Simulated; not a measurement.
# O6V4, PBE: a self-consistent calculation at fixed positions

Program: an electronic-structure code (development build), plane waves with its own PAW datasets. The cell is strained, with displaced atoms. It was generated, and needn't be a real material.

## Input

Lengths are in Å, energies in eV and positions fractional. Keys for the starting density, mixing and convergence are left out.

```yaml
crystal:
  lattice:
    - [4.34785973, 2.53851146, -0.02111195]
    - [4.35853198, -2.55686039, -0.0070456]
    - [5.65559986, 0.00118054, -4.74331672]
  atoms:
    - { symbol: O, position: [0.20871626, 0.49004001, 0.23956719] }
    - { symbol: O, position: [0.49691605, 0.8317885, 0.25161866] }
    - { symbol: O, position: [0.82254192, 0.46718985, 0.76492977] }
    - { symbol: O, position: [0.48918062, 0.19552233, 0.76309014] }
    - { symbol: O, position: [0.22240721, 0.81157806, 0.73685424] }
    - { symbol: O, position: [0.79258998, 0.19579706, 0.24986932] }
    - { symbol: V, position: [0.78056054, 0.77912044, 0.94431862] }
    - { symbol: V, position: [0.2423844, 0.23993328, 0.54403683] }
    - { symbol: V, position: [0.22962936, 0.21303289, 0.04549476] }
    - { symbol: V, position: [0.79135749, 0.75448543, 0.4312588] }
kpoints:
  mp_grid: { grid: [5, 5, 4], shift: [0.5, 0.0, 0.0] }
magnetization:
  spin_polarized: false
scf:
  occupations: { method: fermi_dirac }
  lower_state_search: "off"
hamiltonian:
  pseudopotentials: { kind: paw }
  xc: pbe
basis:
  ecutwfc: 420
```

## Result

- Free energy: -15054.6284 eV per cell, -1505.4628 eV per atom (its zero depends on the PAW datasets)
- Energy extrapolated to zero smearing: -15054.5060 eV per cell
- Valence electrons: 88
- k-points at the start of the run: 51
- Spin: not polarised

Electrons near each atom are the smooth valence density's integral over a sphere (radii in Å: O 0.95, V 1.40). The spheres may overlap, only waves up to 11 Å⁻¹ are summed, and the values aren't ionic charges.

| Atom | Electrons |
|---|---|
| O 1 | 5.69 |
| O 2 | 5.67 |
| O 3 | 5.63 |
| O 4 | 5.84 |
| O 5 | 6.03 |
| O 6 | 6.03 |
| V 7 | 13.46 |
| V 8 | 13.88 |
| V 9 | 14.40 |
| V 10 | 13.39 |

Long-wave Fourier components of the smooth valence density, as its integral over the cell times exp(-iG·r), in electrons:

| h k l | d, Å | Re | Im |
|---|---|---|---|
| 0 0 1 | 4.725 | 1.13 | -0.97 |
| 1 1 1 | 4.193 | 1.14 | 0.32 |
| 0 1 1 | 4.184 | 3.60 | -1.05 |
| 1 0 1 | 4.182 | 1.16 | 0.92 |
| 0 1 0 | 3.774 | 2.64 | -1.62 |
| 1 0 0 | 3.748 | 1.74 | -1.29 |
| 1 1 2 | 3.663 | -36.4 | -2.69 |
| 1 1 0 | 2.787 | -27.7 | 0.95 |
| 1 0 2 | 2.745 | -13.6 | -0.65 |
| 0 1 2 | 2.736 | -12.7 | -0.99 |
| 1 -1 0 | 2.548 | 16.0 | -2.11 |
| 1 2 2 | 2.525 | -4.25 | 1.38 |
| 2 1 2 | 2.517 | -3.42 | 0.65 |
| 0 1 -1 | 2.405 | 0.65 | -0.07 |

This state isn't known to be the ground state.
